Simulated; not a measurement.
# KAg2PS4, a composed functional: a self-consistent calculation at fixed positions

Program: an electronic-structure code (development build), plane waves with its own PAW datasets. The cell is strained, with displaced atoms. It was generated, and needn't be a real material. It carries a charge of -2 e.

## Input

Lengths are in Å, energies in eV and positions fractional. Keys for the starting density, mixing and convergence are left out.

```yaml
crystal:
  lattice:
    - [-3.509666, 3.462812, 4.154034]
    - [3.581894, -3.531132, 4.268393]
    - [3.378567, 3.400033, -4.209624]
  atoms:
    - { symbol: K, position: [0.519943, 0.49581, 0.042051] }
    - { symbol: Ag, position: [0.74846, 0.247845, 0.520404] }
    - { symbol: Ag, position: [0.241708, 0.750722, 0.4763] }
    - { symbol: P, position: [0.01062, 0.001561, 0.012836] }
    - { symbol: S, position: [0.346168, 0.335353, 0.392793] }
    - { symbol: S, position: [0.700355, 0.077254, 0.020584] }
    - { symbol: S, position: [0.959649, 0.96666, 0.620322] }
    - { symbol: S, position: [0.027795, 0.671964, 0.006137] }
kpoints:
  mp_grid: { grid: [4, 4, 4], shift: [0.5, 0.0, 0.5] }
magnetization:
  spin_polarized: false
scf:
  occupations: { method: methfessel_paxton, width: 0.0267 }
  lower_state_search: "off"
hamiltonian:
  pseudopotentials: { kind: paw }
  xc: { exchange: r2scan, correlation: pbe }
total_charge: -2
basis:
  ecutwfc: 500
```

## Result

- Free energy: -21121.6544 eV per cell, -2640.2068 eV per atom (its zero depends on the PAW datasets)
- Energy extrapolated to zero smearing: -21121.6544 eV per cell
- Valence electrons: 78
- k-points at the start of the run: 32
- Spin: not polarised

Electrons near each atom are the smooth valence density's integral over a sphere (radii in Å: K 1.40, Ag 1.40, P 1.39, S 1.32). The spheres may overlap, only waves up to 11 Å⁻¹ are summed, and the values aren't ionic charges.

| Atom | Electrons |
|---|---|
| K 1 | 7.86 |
| Ag 2 | 18.04 |
| Ag 3 | 18.02 |
| P 4 | 4.94 |
| S 5 | 5.48 |
| S 6 | 5.48 |
| S 7 | 5.46 |
| S 8 | 5.55 |

Long-wave Fourier components of the smooth valence density, as the integral over the cell of the density times exp(-iG·r), in electrons:

| h k l | d, Å | Re | Im |
|---|---|---|---|
| 0 1 0 | 5.407 | 0.88 | -1.35 |
| 0 1 -1 | 5.359 | -4.46 | -1.59 |
| 1 0 -1 | 5.320 | 4.96 | 0.12 |
| 1 0 0 | 5.277 | 2.23 | 1.67 |
| 1 -1 0 | 4.979 | -19.1 | -2.61 |
| 0 0 1 | 4.794 | -19.8 | -2.83 |
| 1 1 -1 | 4.210 | -24.8 | 0.37 |
| 1 -1 -1 | 3.478 | 26.0 | 0.23 |
| 1 -1 1 | 3.429 | 25.0 | -1.21 |
| 0 2 -1 | 3.252 | 32.2 | -8.84 |
| 2 0 -1 | 3.179 | 32.1 | -7.23 |
| 1 1 0 | 3.164 | 34.3 | 9.88 |
| 1 1 -2 | 3.163 | 31.7 | 12.7 |
| 1 -2 0 | 2.972 | -6.45 | 5.84 |

This state isn't known to be the ground state.
